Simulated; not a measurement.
# InK2Cl6Be, r2SCAN: a self-consistent calculation at fixed positions

Program: an electronic-structure code (development build), plane waves with its own PAW datasets. The cell is a known structure type with other elements put in, at an estimated volume. It was generated, and needn't be a real material.

## Input

Lengths are in Å, energies in eV and positions fractional. Keys for the starting density, mixing and convergence are left out.

```yaml
crystal:
  lattice:
    - [0.0, 5.173823, 5.173823]
    - [5.173823, 0.0, 5.173823]
    - [5.173823, 5.173823, 0.0]
  atoms:
    - { symbol: In, position: [0.5, 0.5, 0.5] }
    - { symbol: K, position: [0.25, 0.25, 0.25] }
    - { symbol: K, position: [0.75, 0.75, 0.75] }
    - { symbol: Cl, position: [0.73859, 0.26141, 0.26141] }
    - { symbol: Cl, position: [0.26141, 0.73859, 0.26141] }
    - { symbol: Cl, position: [0.26141, 0.73859, 0.73859] }
    - { symbol: Cl, position: [0.73859, 0.26141, 0.73859] }
    - { symbol: Cl, position: [0.26141, 0.26141, 0.73859] }
    - { symbol: Cl, position: [0.73859, 0.73859, 0.26141] }
    - { symbol: Be, position: [0.0, 0.0, 0.0] }
kpoints:
  mp_grid: { grid: [3, 3, 3], shift: [0.0, 0.0, 0.0] }
magnetization:
  spin_polarized: false
scf:
  occupations: { method: cold, width: 0.2275 }
  lower_state_search: "off"
hamiltonian:
  pseudopotentials: { kind: paw }
  xc: r2scan
basis:
  ecutwfc: 500
```

## Result

- Free energy: -15305.1049 eV per cell, -1530.5105 eV per atom (its zero depends on the PAW datasets)
- Energy extrapolated to zero smearing: -15305.1038 eV per cell
- Valence electrons: 75
- k-points at the start of the run: 4
- Spin: not polarised

Electrons near each atom are the smooth valence density's integral over a sphere (radii in Å: In 1.40, K 1.40, Cl 1.28, Be 1.31). The spheres may overlap, only waves up to 11 Å⁻¹ are summed, and the values aren't ionic charges.

| Atom | Electrons |
|---|---|
| In 1 | 11.55 |
| K 2 | 7.77 |
| K 3 | 7.77 |
| Cl 4 | 6.24 |
| Cl 5 | 6.24 |
| Cl 6 | 6.24 |
| Cl 7 | 6.24 |
| Cl 8 | 6.24 |
| Cl 9 | 6.24 |
| Be 10 | 0.99 |

Long-wave Fourier components of the smooth valence density, as its integral over the cell times exp(-iG·r), in electrons:

| h k l | d, Å | Re | Im |
|---|---|---|---|
| 0 0 1 | 5.974 | -12.2 | 0.00 |
| 0 1 0 | 5.974 | -12.2 | 0.00 |
| 1 0 0 | 5.974 | -12.2 | 0.00 |
| 1 1 1 | 5.974 | -12.2 | 0.00 |
| 0 1 1 | 5.174 | 8.76 | 0.00 |
| 1 0 1 | 5.174 | 8.76 | 0.00 |
| 1 1 0 | 5.174 | 8.76 | 0.00 |
| 0 1 -1 | 3.658 | 12.1 | 0.00 |
| 1 0 -1 | 3.658 | 12.1 | 0.00 |
| 1 1 2 | 3.658 | 12.1 | 0.00 |
| 1 2 1 | 3.658 | 12.1 | 0.00 |
| 1 -1 0 | 3.658 | 12.1 | 0.00 |
| 2 1 1 | 3.658 | 12.1 | 0.00 |
| 0 1 2 | 3.120 | -6.84 | 0.00 |

This state isn't known to be the ground state.
